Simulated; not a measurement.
# Mg3Br6, PBEsol: a self-consistent calculation at fixed positions

Program: an electronic-structure code (development build), plane waves with its own PAW datasets. The cell is a slab in vacuum. It was generated, and needn't be a real material.

## Input

Lengths are in Å, energies in eV and positions fractional. Keys for the starting density, mixing and convergence are left out.

```yaml
crystal:
  lattice:
    - [3.888243, 0.0, 0.0]
    - [-0.025345, 6.451499, 0.0]
    - [0.0, 0.0, 26.08505926]
  atoms:
    - { symbol: Mg, position: [0.739217, 0.999353, 0.368602] }
    - { symbol: Mg, position: [0.242758, 0.000675, 0.49857033] }
    - { symbol: Mg, position: [0.757013, 0.997907, 0.62720033] }
    - { symbol: Br, position: [0.247941, 0.266527, 0.41173504] }
    - { symbol: Br, position: [0.745903, 0.251531, 0.54192824] }
    - { symbol: Br, position: [0.217371, 0.251742, 0.67414297] }
    - { symbol: Br, position: [0.259619, 0.748277, 0.32585703] }
    - { symbol: Br, position: [0.753966, 0.756736, 0.45388113] }
    - { symbol: Br, position: [0.249962, 0.755662, 0.5828867] }
kpoints:
  mp_grid: { grid: [5, 3, 1], shift: [0.0, 0.5, 0.0] }
magnetization:
  spin_polarized: false
scf:
  occupations: { method: gaussian, width: 0.0435 }
  lower_state_search: "off"
hamiltonian:
  pseudopotentials: { kind: paw }
  xc: pbesol
efield:
  axis: 3
  dipole_correction: true
basis:
  ecutwfc: 420
```

## Result

- Free energy: -22166.8029 eV per cell, -2462.9781 eV per atom (its zero depends on the PAW datasets)
- Energy extrapolated to zero smearing: -22166.8029 eV per cell
- Valence electrons: 72
- k-points at the start of the run: 8
- Spin: not polarised

Electrons near each atom are the smooth valence density's integral over a sphere (radii in Å: Mg 1.40, Br 1.40). The spheres may overlap, only waves up to 11 Å⁻¹ are summed, and the values aren't ionic charges.

| Atom | Electrons |
|---|---|
| Mg 1 | 8.68 |
| Mg 2 | 8.77 |
| Mg 3 | 8.69 |
| Br 4 | 6.04 |
| Br 5 | 6.07 |
| Br 6 | 6.03 |
| Br 7 | 6.04 |
| Br 8 | 6.08 |
| Br 9 | 6.08 |

Long-wave Fourier components of the smooth valence density, as its integral over the cell times exp(-iG·r), in electrons:

| h k l | d, Å | Re | Im |
|---|---|---|---|
| 0 0 1 | 26.085 | -55.1 | -0.65 |
| 0 0 2 | 13.043 | 18.6 | 0.68 |
| 0 0 3 | 8.695 | 9.34 | -0.03 |
| 0 0 4 | 6.521 | -13.7 | -0.75 |
| 0 1 0 | 6.452 | 26.2 | 0.08 |
| 0 1 1 | 6.263 | -12.9 | 0.00 |
| 0 1 -1 | 6.263 | -28.5 | -0.19 |
| 0 1 2 | 5.783 | 2.50 | -0.27 |
| 0 1 -2 | 5.783 | 13.2 | 0.52 |
| 0 0 5 | 5.217 | 2.13 | 0.97 |
| 0 1 3 | 5.181 | -0.24 | 0.70 |
| 0 1 -3 | 5.181 | 8.27 | -0.88 |
| 0 1 4 | 4.586 | 1.09 | -0.95 |
| 0 1 -4 | 4.586 | -16.4 | 0.82 |

This state isn't known to be the ground state.
